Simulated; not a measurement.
# Pd3S8P2, r2SCAN: a self-consistent calculation at fixed positions

Program: an electronic-structure code (development build), plane waves with its own PAW datasets. The cell is strained, with displaced atoms. It was generated, and needn't be a real material.

## Input

Lengths are in Å, energies in eV and positions fractional. Keys for the starting density, mixing and convergence are left out.

```yaml
crystal:
  lattice:
    - [6.888714, -0.16169, -0.104873]
    - [-3.584385, 6.195286, 0.079064]
    - [-0.111055, 0.032559, 7.299128]
  atoms:
    - { symbol: Pd, position: [0.479067, 0.978264, 0.006159] }
    - { symbol: Pd, position: [0.967821, 0.497133, 0.02171] }
    - { symbol: Pd, position: [0.537733, 0.530313, 0.999086] }
    - { symbol: S, position: [0.182087, 0.825676, 0.213949] }
    - { symbol: S, position: [0.203868, 0.378183, 0.195669] }
    - { symbol: S, position: [0.687993, 0.874153, 0.216919] }
    - { symbol: S, position: [0.839747, 0.180335, 0.824152] }
    - { symbol: S, position: [0.337204, 0.141954, 0.78945] }
    - { symbol: S, position: [0.836798, 0.660191, 0.844648] }
    - { symbol: P, position: [0.355584, 0.681531, 0.261575] }
    - { symbol: P, position: [0.673149, 0.327931, 0.702478] }
    - { symbol: S, position: [0.362516, 0.694049, 0.582313] }
    - { symbol: S, position: [0.655208, 0.299615, 0.393141] }
kpoints:
  mp_grid: { grid: [3, 3, 3], shift: [0.0, 0.0, 0.5] }
magnetization:
  spin_polarized: false
scf:
  occupations: { method: gaussian, width: 0.013 }
  lower_state_search: "off"
hamiltonian:
  pseudopotentials: { kind: paw }
  xc: r2scan
basis:
  ecutwfc: 500
```

## Result

- Free energy: -29721.9169 eV per cell, -2286.3013 eV per atom (its zero depends on the PAW datasets)
- Energy extrapolated to zero smearing: -29721.9169 eV per cell
- Valence electrons: 112
- k-points at the start of the run: 14
- Spin: not polarised

Electrons near each atom are the smooth valence density's integral over a sphere (radii in Å: Pd 1.40, S 1.32, P 1.39). The spheres may overlap, only waves up to 11 Å⁻¹ are summed, and the values aren't ionic charges.

| Atom | Electrons |
|---|---|
| Pd 1 | 17.37 |
| Pd 2 | 17.46 |
| Pd 3 | 17.38 |
| S 4 | 5.57 |
| S 5 | 5.60 |
| S 6 | 5.44 |
| S 7 | 5.36 |
| S 8 | 5.33 |
| S 9 | 5.64 |
| P 10 | 5.86 |
| P 11 | 4.96 |
| S 12 | 5.09 |
| S 13 | 5.12 |

Long-wave Fourier components of the smooth valence density, as its integral over the cell times exp(-iG·r), in electrons:

| h k l | d, Å | Re | Im |
|---|---|---|---|
| 0 0 1 | 7.296 | 49.4 | -4.66 |
| 1 -1 0 | 6.117 | -22.9 | -2.74 |
| 0 1 0 | 6.109 | -17.9 | 5.32 |
| 1 0 0 | 5.881 | -21.6 | 4.98 |
| 1 -1 -1 | 4.760 | -18.0 | -6.67 |
| 0 1 1 | 4.702 | -3.28 | 6.62 |
| 0 1 -1 | 4.666 | -19.8 | 3.02 |
| 1 0 -1 | 4.629 | -0.58 | 5.63 |
| 1 -1 1 | 4.619 | -0.61 | -0.55 |
| 1 0 1 | 4.530 | -14.7 | 4.82 |
| 0 0 2 | 3.648 | 22.9 | -2.52 |
| 1 -2 0 | 3.578 | -8.92 | 0.99 |
| 2 -1 0 | 3.440 | -7.30 | -0.47 |
| 1 1 0 | 3.436 | -8.84 | -10.5 |

This state isn't known to be the ground state.
